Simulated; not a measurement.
# In2Ce4Ge4, PBE: a self-consistent calculation at fixed positions

Program: an electronic-structure code (development build), plane waves with its own PAW datasets. The cell is strained, with displaced atoms. It was generated, and needn't be a real material.

## Input

Lengths are in Å, energies in eV and positions fractional. Keys for the starting density, mixing and convergence are left out.

```yaml
crystal:
  lattice:
    - [7.540525, 0.070912, -0.044589]
    - [0.070912, 7.510528, 0.056548]
    - [-0.025829, 0.032756, 4.382486]
  atoms:
    - { symbol: In, position: [0.006293, 0.000586, 0.032965] }
    - { symbol: In, position: [0.466107, 0.507797, 0.993301] }
    - { symbol: Ce, position: [0.173877, 0.701271, 0.47438] }
    - { symbol: Ce, position: [0.366769, 0.159154, 0.470209] }
    - { symbol: Ce, position: [0.795921, 0.334212, 0.516126] }
    - { symbol: Ce, position: [0.686775, 0.844271, 0.541652] }
    - { symbol: Ge, position: [0.387478, 0.867027, 0.051056] }
    - { symbol: Ge, position: [0.106215, 0.362333, 0.953452] }
    - { symbol: Ge, position: [0.618141, 0.093706, 0.001369] }
    - { symbol: Ge, position: [0.882937, 0.587983, 0.001302] }
kpoints:
  mp_grid: { grid: [3, 3, 4], shift: [0.0, 0.0, 0.0] }
magnetization:
  spin_polarized: false
scf:
  occupations: { method: fermi_dirac }
  lower_state_search: "off"
hamiltonian:
  pseudopotentials: { kind: paw }
  xc: pbe
basis:
  ecutwfc: 420
```

## Result

- Free energy: -54683.2880 eV per cell, -5468.3288 eV per atom (its zero depends on the PAW datasets)
- Energy extrapolated to zero smearing: -54682.8600 eV per cell
- Valence electrons: 130
- k-points at the start of the run: 19
- Spin: not polarised

Electrons near each atom are the smooth valence density's integral over a sphere (radii in Å: In 1.40, Ce 1.40, Ge 1.40). The spheres may overlap, only waves up to 11 Å⁻¹ are summed, and the values aren't ionic charges.

| Atom | Electrons |
|---|---|
| In 1 | 11.47 |
| In 2 | 11.47 |
| Ce 3 | 9.35 |
| Ce 4 | 9.39 |
| Ce 5 | 9.34 |
| Ce 6 | 9.38 |
| Ge 7 | 13.21 |
| Ge 8 | 13.02 |
| Ge 9 | 13.24 |
| Ge 10 | 13.08 |

Long-wave Fourier components of the smooth valence density, as its integral over the cell times exp(-iG·r), in electrons:

| h k l | d, Å | Re | Im |
|---|---|---|---|
| 1 0 0 | 7.539 | -2.53 | 0.62 |
| 0 1 0 | 7.509 | 3.02 | 0.68 |
| 1 1 0 | 5.372 | -11.1 | -0.80 |
| 1 -1 0 | 5.271 | -16.9 | 1.67 |
| 0 0 1 | 4.382 | 35.5 | -2.04 |
| 0 1 1 | 3.810 | 2.13 | -6.93 |
| 1 0 -1 | 3.808 | 6.48 | -5.00 |
| 2 0 0 | 3.770 | 9.56 | 3.23 |
| 1 0 1 | 3.769 | -1.87 | 0.54 |
| 0 1 -1 | 3.760 | -6.04 | 5.79 |
| 0 2 0 | 3.754 | 11.1 | 2.84 |
| 1 -1 -1 | 3.401 | 4.43 | 4.91 |
| 1 1 1 | 3.399 | -5.06 | -9.07 |
| 2 1 0 | 3.395 | -11.0 | -9.66 |

This state isn't known to be the ground state.
